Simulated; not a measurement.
# Li6CdSn, revPBE: a self-consistent calculation at fixed positions

Program: an electronic-structure code (development build), plane waves with its own PAW datasets. The cell is a known structure type with other elements put in, then strained and with its atoms displaced. It was generated, and needn't be a real material.

## Input

Lengths are in Å, energies in eV and positions fractional. Keys for the starting density, mixing and convergence are left out.

```yaml
crystal:
  lattice:
    - [5.413461, 0.053957, 0.025122]
    - [-2.660003, 4.692784, 0.009199]
    - [-0.008588, -3.123937, 5.007338]
  atoms:
    - { symbol: Li, position: [0.424343, 0.201479, 0.239159] }
    - { symbol: Li, position: [0.039093, 0.436119, 0.22213] }
    - { symbol: Li, position: [0.802364, 0.842051, 0.281586] }
    - { symbol: Li, position: [0.578575, 0.765376, 0.729549] }
    - { symbol: Li, position: [0.970985, 0.556073, 0.735763] }
    - { symbol: Li, position: [0.214043, 0.189889, 0.759396] }
    - { symbol: Cd, position: [0.50283, 0.988455, 0.493471] }
    - { symbol: Sn, position: [0.007407, 0.006101, 0.983249] }
kpoints:
  mp_grid: { grid: [4, 5, 4], shift: [0.5, 0.5, 0.0] }
magnetization:
  spin_polarized: false
scf:
  occupations: { method: cold, width: 0.0111 }
  lower_state_search: "off"
hamiltonian:
  pseudopotentials: { kind: paw }
  xc: revpbe
basis:
  ecutwfc: 420
```

## Result

- Free energy: -15516.7283 eV per cell, -1939.5910 eV per atom (its zero depends on the PAW datasets)
- Energy extrapolated to zero smearing: -15516.7283 eV per cell
- Valence electrons: 52
- k-points at the start of the run: 40
- Spin: not polarised

Electrons near each atom are the smooth valence density's integral over a sphere (radii in Å: Li 1.40, Cd 1.40, Sn 1.40). The spheres may overlap, only waves up to 11 Å⁻¹ are summed, and the values aren't ionic charges.

| Atom | Electrons |
|---|---|
| Li 1 | 3.15 |
| Li 2 | 3.43 |
| Li 3 | 3.04 |
| Li 4 | 3.22 |
| Li 5 | 3.24 |
| Li 6 | 3.37 |
| Cd 7 | 18.90 |
| Sn 8 | 12.83 |

Long-wave Fourier components of the smooth valence density, as its integral over the cell times exp(-iG·r), in electrons:

| h k l | d, Å | Re | Im |
|---|---|---|---|
| 0 0 1 | 5.021 | -6.06 | 0.56 |
| 1 0 0 | 4.534 | -3.97 | -0.39 |
| 0 1 -1 | 4.492 | -3.98 | -2.33 |
| 1 -1 0 | 4.444 | -3.63 | 1.70 |
| 0 1 0 | 4.015 | 24.8 | 0.54 |
| 1 0 -1 | 3.987 | 24.8 | -3.24 |
| 1 -1 1 | 3.966 | 24.4 | 0.39 |
| 1 0 1 | 2.966 | 22.5 | -0.04 |
| 0 1 -2 | 2.931 | 22.1 | -3.06 |
| 1 -1 -1 | 2.923 | 21.2 | -3.12 |
| 1 1 -1 | 2.744 | 15.4 | -1.28 |
| 2 -1 0 | 2.706 | 15.2 | -1.26 |
| 1 -2 1 | 2.697 | 14.1 | -0.72 |
| 0 1 1 | 2.550 | -6.69 | -2.44 |

This state isn't known to be the ground state.
